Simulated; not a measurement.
# LuInAu2, PBE: a self-consistent calculation at fixed positions

Program: an electronic-structure code (development build), plane waves with its own PAW datasets. The cell is a known structure type with other elements put in, then strained and with its atoms displaced. It was generated, and needn't be a real material.

## Input

Lengths are in Å, energies in eV and positions fractional. Keys for the starting density, mixing and convergence are left out.

```yaml
crystal:
  lattice:
    - [0.024933, 3.544439, 3.539188]
    - [3.499121, 0.049895, 3.514226]
    - [3.502759, 3.523115, 0.046257]
  atoms:
    - { symbol: Lu, position: [0.482635, 0.502268, 0.510561] }
    - { symbol: In, position: [0.009532, 0.005831, 0.003799] }
    - { symbol: Au, position: [0.25365, 0.246502, 0.261134] }
    - { symbol: Au, position: [0.769708, 0.726086, 0.750958] }
kpoints:
  mp_grid: { grid: [5, 5, 5], shift: [0.5, 0.5, 0.5] }
magnetization:
  spin_polarized: false
scf:
  occupations: { method: methfessel_paxton, width: 0.0192 }
  lower_state_search: "off"
hamiltonian:
  pseudopotentials: { kind: paw }
  xc: pbe
basis:
  ecutwfc: 420
```

## Result

- Free energy: -46631.4839 eV per cell, -11657.8710 eV per atom (its zero depends on the PAW datasets)
- Energy extrapolated to zero smearing: -46631.4839 eV per cell
- Valence electrons: 76
- k-points at the start of the run: 63
- Spin: not polarised

Electrons near each atom are the smooth valence density's integral over a sphere (radii in Å: Lu 1.40, In 1.40, Au 1.40). The spheres may overlap, only waves up to 11 Å⁻¹ are summed, and the values aren't ionic charges.

| Atom | Electrons |
|---|---|
| Lu 1 | 22.82 |
| In 2 | 11.43 |
| Au 3 | 17.85 |
| Au 4 | 17.86 |

Long-wave Fourier components of the smooth valence density, as its integral over the cell times exp(-iG·r), in electrons:

| h k l | d, Å | Re | Im |
|---|---|---|---|
| 1 1 1 | 4.088 | -9.19 | -1.74 |
| 1 0 0 | 4.050 | -8.88 | -2.84 |
| 0 0 1 | 4.017 | -11.3 | 1.12 |
| 0 1 0 | 4.011 | -12.2 | -0.21 |
| 1 0 1 | 3.508 | 0.77 | 3.05 |
| 1 1 0 | 3.503 | 0.53 | 0.62 |
| 0 1 1 | 3.488 | 0.75 | -3.29 |
| 2 1 1 | 2.504 | 40.5 | -0.96 |
| 1 1 2 | 2.484 | 40.4 | -2.68 |
| 1 2 1 | 2.479 | 40.3 | 0.41 |
| 1 0 -1 | 2.464 | 39.9 | 1.72 |
| 1 -1 0 | 2.464 | 39.7 | -1.31 |
| 0 1 -1 | 2.454 | 39.9 | 3.05 |
| 2 1 2 | 2.132 | -8.64 | -1.96 |

This state isn't known to be the ground state.
